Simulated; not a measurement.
# VCl2, a composed functional: a self-consistent calculation at fixed positions

Program: an electronic-structure code (development build), plane waves with its own PAW datasets. The cell is a known structure type with other elements put in, at an estimated volume. It was generated, and needn't be a real material.

## Input

Lengths are in Å, energies in eV and positions fractional. Keys for the starting density, mixing and convergence are left out.

```yaml
crystal:
  lattice:
    - [0.01455995, -1.89861446, 3.08011743]
    - [1.03854792, -1.58945548, -3.08011743]
    - [5.26452943, 1.58945548, 3.08011743]
  atoms:
    - { symbol: V, position: [0.0, 0.0, 0.0], spin: 2.0 }
    - { symbol: Cl, position: [0.75, 0.25, 0.75] }
    - { symbol: Cl, position: [0.25, 0.75, 0.25] }
kpoints:
  mp_grid: { grid: [6, 6, 3], shift: [0, 0, 0] }
magnetization:
  spin_polarized: true
scf:
  occupations: { method: fermi_dirac }
hamiltonian:
  pseudopotentials: { kind: paw }
  xc:
    exchange: pbe
    correlation: pbe
    exx: { coeff: 0.169, omega: 0.144 }
basis:
  ecutwfc: 420
```

## Result

- Free energy: -5075.9152 eV per cell, -1691.9717 eV per atom (its zero depends on the PAW datasets)
- Energy extrapolated to zero smearing: -5075.9152 eV per cell
- Valence electrons: 27
- k-points at the start of the run: 34
- Spin: collinear
- Total spin moment of the cell: about 3.0 μB

Electrons near each atom are the smooth valence density's integral over a sphere (radii in Å: V 1.40, Cl 1.28). The spheres may overlap, only waves up to 11 Å⁻¹ are summed, and the values aren't ionic charges. The spin moments are the program's own, from other spheres that don't overlap.

| Atom | Electrons | Spin moment, μB |
|---|---|---|
| V 1 | 11.80 | 2.56 |
| Cl 2 | 6.25 | 0.00 |
| Cl 3 | 6.25 | 0.00 |

Long-wave Fourier components of the smooth valence density, as the integral over the cell of the density times exp(-iG·r), in electrons:

| h k l | d, Å | Re | Im |
|---|---|---|---|
| 0 0 1 | 5.945 | 11.2 | 0.00 |
| 0 1 0 | 3.100 | 8.50 | 0.00 |
| 1 0 0 | 3.100 | 8.50 | 0.00 |
| 1 -1 1 | 3.080 | 8.46 | 0.00 |
| 0 0 2 | 2.973 | 1.42 | 0.00 |
| 0 1 -1 | 2.969 | 1.37 | 0.00 |
| 1 0 1 | 2.969 | 1.37 | 0.00 |
| 1 -1 0 | 2.949 | 1.40 | 0.00 |
| 0 1 1 | 2.571 | 12.8 | 0.00 |
| 1 0 -1 | 2.571 | 12.8 | 0.00 |
| 1 -1 2 | 2.562 | 12.8 | 0.00 |
| 0 1 -2 | 2.361 | 6.82 | 0.00 |
| 1 0 2 | 2.361 | 6.82 | 0.00 |
| 1 -1 -1 | 2.349 | 6.80 | 0.00 |

This state isn't known to be the ground state.
